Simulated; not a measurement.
# Ti2O6Th, PBE with spin-orbit coupling: a self-consistent calculation at fixed positions

Program: an electronic-structure code (development build), plane waves with its own PAW datasets. The cell is strained, with displaced atoms. It was generated, and needn't be a real material.

## Input

Lengths are in Å, energies in eV and positions fractional. Keys for the starting density, mixing and convergence are left out.

```yaml
crystal:
  lattice:
    - [-0.012823, 3.787422, -0.008589]
    - [4.909277, -1.910179, 0.008396]
    - [-1.526127, 1.912641, -6.123353]
  atoms:
    - { symbol: Ti, position: [0.838717, 0.248201, 0.594249] }
    - { symbol: Ti, position: [0.162375, 0.757748, 0.39412] }
    - { symbol: O, position: [0.268511, 0.182162, 0.599071] }
    - { symbol: O, position: [0.707593, 0.837774, 0.394782] }
    - { symbol: Th, position: [0.024384, 0.995481, 0.996468] }
    - { symbol: O, position: [0.985911, 0.625329, 0.668055] }
    - { symbol: O, position: [0.051413, 0.399566, 0.322456] }
    - { symbol: O, position: [0.652173, 0.181233, 0.852865] }
    - { symbol: O, position: [0.359356, 0.780397, 0.105528] }
kpoints:
  mp_grid: { grid: [5, 4, 3], shift: [0.5, 0.5, 0.5] }
magnetization:
  noncollinear: true
  spin_orbit: true
scf:
  occupations: { method: fermi_dirac }
hamiltonian:
  pseudopotentials: { kind: paw_fr }
  xc: pbe
basis:
  ecutwfc: 420
```

## Result

- Free energy: -21724.6090 eV per cell, -2413.8454 eV per atom (its zero depends on the PAW datasets)
- Energy extrapolated to zero smearing: -21724.6090 eV per cell
- Valence electrons: 72
- k-points at the start of the run: 30
- Spin: spinor wavefunctions, with every site's spin moment under 0.01 μB

Electrons near each atom are the smooth valence density's integral over a sphere (radii in Å: Ti 1.40, O 0.95, Th 1.40). The spheres may overlap, only waves up to 11 Å⁻¹ are summed, and the values aren't ionic charges.

| Atom | Electrons |
|---|---|
| Ti 1 | 12.82 |
| Ti 2 | 12.63 |
| O 3 | 5.79 |
| O 4 | 5.78 |
| Th 5 | 8.57 |
| O 6 | 5.81 |
| O 7 | 5.84 |
| O 8 | 5.84 |
| O 9 | 5.77 |

Long-wave Fourier components of the smooth valence density, as its integral over the cell times exp(-iG·r), in electrons:

| h k l | d, Å | Re | Im |
|---|---|---|---|
| 0 0 1 | 6.118 | -14.3 | 0.32 |
| 0 1 0 | 4.757 | 7.92 | 0.96 |
| 0 1 -1 | 4.292 | -9.03 | 0.44 |
| 1 -1 1 | 3.475 | 13.6 | -0.88 |
| 1 0 0 | 3.455 | 14.9 | -1.85 |
| 0 1 1 | 3.380 | 21.4 | 2.62 |
| 1 -1 0 | 3.306 | -15.7 | 1.66 |
| 1 0 1 | 3.302 | -18.2 | -0.79 |
| 0 0 2 | 3.059 | 5.72 | 0.24 |
| 0 1 -2 | 2.913 | 16.4 | -0.85 |
| 1 -1 2 | 2.800 | 4.10 | -0.47 |
| 1 0 -1 | 2.781 | -0.62 | -0.67 |
| 1 0 2 | 2.556 | -2.36 | -1.63 |
| 1 -1 -1 | 2.551 | -3.12 | 0.50 |

This state isn't known to be the ground state.
